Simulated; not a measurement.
# Cu4TeYb, revPBE: a self-consistent calculation at fixed positions

Program: an electronic-structure code (development build), plane waves with its own PAW datasets. The cell is a slab in vacuum. It was generated, and needn't be a real material.

## Input

Lengths are in Å, energies in eV and positions fractional. Keys for the starting density, mixing and convergence are left out.

```yaml
crystal:
  lattice:
    - [5.227712, 0.0, 0.0]
    - [-0.24712, -5.400061, 0.0]
    - [0.0, 0.0, 19.5864199]
  atoms:
    - { symbol: Cu, position: [0.707477, 0.555955, 0.43479738] }
    - { symbol: Cu, position: [0.916862, 0.82521, 0.52282192] }
    - { symbol: Cu, position: [0.910376, 0.319141, 0.52303031] }
    - { symbol: Cu, position: [0.179749, 0.557887, 0.43397415] }
    - { symbol: Te, position: [0.434661, 0.598496, 0.56602585] }
    - { symbol: Yb, position: [0.428412, 0.07665, 0.47222353] }
kpoints:
  mp_grid: { grid: [4, 4, 1], shift: [0.5, 0.5, 0.0] }
magnetization:
  spin_polarized: false
scf:
  occupations: { method: fermi_dirac }
  lower_state_search: "off"
hamiltonian:
  pseudopotentials: { kind: paw }
  xc: revpbe
efield:
  axis: 3
  dipole_correction: true
  amplitude: 0.05
basis:
  ecutwfc: 420
```

## Result

- Free energy: -47303.8200 eV per cell, -7883.9700 eV per atom (its zero depends on the PAW datasets)
- Energy extrapolated to zero smearing: -47303.7389 eV per cell
- Valence electrons: 116
- k-points at the start of the run: 8
- Spin: not polarised

Electrons near each atom are the smooth valence density's integral over a sphere (radii in Å: Cu 1.40, Te 1.40, Yb 1.40). The spheres may overlap, only waves up to 11 Å⁻¹ are summed, and the values aren't ionic charges.

| Atom | Electrons |
|---|---|
| Cu 1 | 18.38 |
| Cu 2 | 18.33 |
| Cu 3 | 18.34 |
| Cu 4 | 18.34 |
| Te 5 | 14.02 |
| Yb 6 | 21.97 |

Long-wave Fourier components of the smooth valence density, as its integral over the cell times exp(-iG·r), in electrons:

| h k l | d, Å | Re | Im |
|---|---|---|---|
| 0 0 1 | 19.586 | -110 | -7.46 |
| 0 0 2 | 9.793 | 92.1 | 13.3 |
| 0 0 3 | 6.529 | -67.3 | -16.3 |
| 0 1 0 | 5.400 | -24.3 | 9.92 |
| 1 0 0 | 5.222 | 1.90 | 4.74 |
| 0 1 1 | 5.206 | 21.0 | -2.68 |
| 0 1 -1 | 5.206 | 20.6 | -14.0 |
| 1 0 1 | 5.046 | -4.34 | -3.73 |
| 1 0 -1 | 5.046 | -1.12 | -6.44 |
| 0 0 4 | 4.897 | 40.5 | 15.7 |
| 0 1 2 | 4.729 | -11.4 | -5.93 |
| 0 1 -2 | 4.729 | -10.8 | 13.9 |
| 1 0 2 | 4.608 | 8.43 | 2.37 |
| 1 0 -2 | 4.608 | 1.42 | 9.64 |

This state isn't known to be the ground state.
